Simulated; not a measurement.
# O2S2Pr2Cu, PBE: a self-consistent calculation at fixed positions

Program: an electronic-structure code (development build), plane waves with its own PAW datasets. The cell is a crystal's, with a point defect. It was generated, and needn't be a real material.

## Input

Lengths are in Å, energies in eV and positions fractional. Keys for the starting density, mixing and convergence are left out.

```yaml
crystal:
  lattice:
    - [3.993392, 0.00501, 0.014429]
    - [0.00501, 4.017788, 0.069306]
    - [0.030894, 0.148388, 8.528815]
  atoms:
    - { symbol: O, position: [0.754245, 0.273188, 0.988122] }
    - { symbol: O, position: [0.255658, 0.753266, 0.008234] }
    - { symbol: S, position: [0.244428, 0.239009, 0.668683] }
    - { symbol: S, position: [0.755044, 0.752974, 0.334358] }
    - { symbol: Pr, position: [0.266372, 0.245736, 0.151977] }
    - { symbol: Pr, position: [0.737088, 0.753144, 0.849978] }
    - { symbol: Cu, position: [0.251102, 0.752889, 0.497823] }
kpoints:
  mp_grid: { grid: [5, 5, 2], shift: [0.0, 0.5, 0.5] }
magnetization:
  spin_polarized: false
scf:
  occupations: { method: fermi_dirac }
  lower_state_search: "off"
hamiltonian:
  pseudopotentials: { kind: paw }
  xc: pbe
basis:
  ecutwfc: 420
```

## Result

- Free energy: -23442.8004 eV per cell, -3348.9715 eV per atom (its zero depends on the PAW datasets)
- Energy extrapolated to zero smearing: -23442.3871 eV per cell
- Valence electrons: 69
- k-points at the start of the run: 25
- Spin: not polarised

Electrons near each atom are the smooth valence density's integral over a sphere (radii in Å: O 0.95, S 1.32, Pr 1.40, Cu 1.40). The spheres may overlap, only waves up to 11 Å⁻¹ are summed, and the values aren't ionic charges.

| Atom | Electrons |
|---|---|
| O 1 | 5.66 |
| O 2 | 5.66 |
| S 3 | 5.25 |
| S 4 | 5.26 |
| Pr 5 | 10.35 |
| Pr 6 | 10.39 |
| Cu 7 | 18.35 |

Long-wave Fourier components of the smooth valence density, as its integral over the cell times exp(-iG·r), in electrons:

| h k l | d, Å | Re | Im |
|---|---|---|---|
| 0 0 1 | 8.525 | 1.22 | -0.14 |
| 0 0 2 | 4.262 | 17.6 | 0.83 |
| 0 1 0 | 4.016 | 0.37 | 16.1 |
| 1 0 0 | 3.993 | -1.33 | -16.0 |
| 0 1 1 | 3.683 | -5.40 | -15.5 |
| 1 0 1 | 3.626 | -6.92 | 15.8 |
| 1 0 -1 | 3.606 | 5.28 | 15.4 |
| 0 1 -1 | 3.586 | 3.53 | -15.5 |
| 0 1 2 | 2.975 | -14.7 | 14.5 |
| 1 0 2 | 2.925 | -15.1 | -14.1 |
| 1 0 -2 | 2.904 | 15.1 | -14.3 |
| 0 1 -2 | 2.874 | 12.9 | 14.7 |
| 0 0 3 | 2.842 | -10.8 | -0.24 |
| 1 1 0 | 2.835 | 7.92 | -1.41 |

This state isn't known to be the ground state.
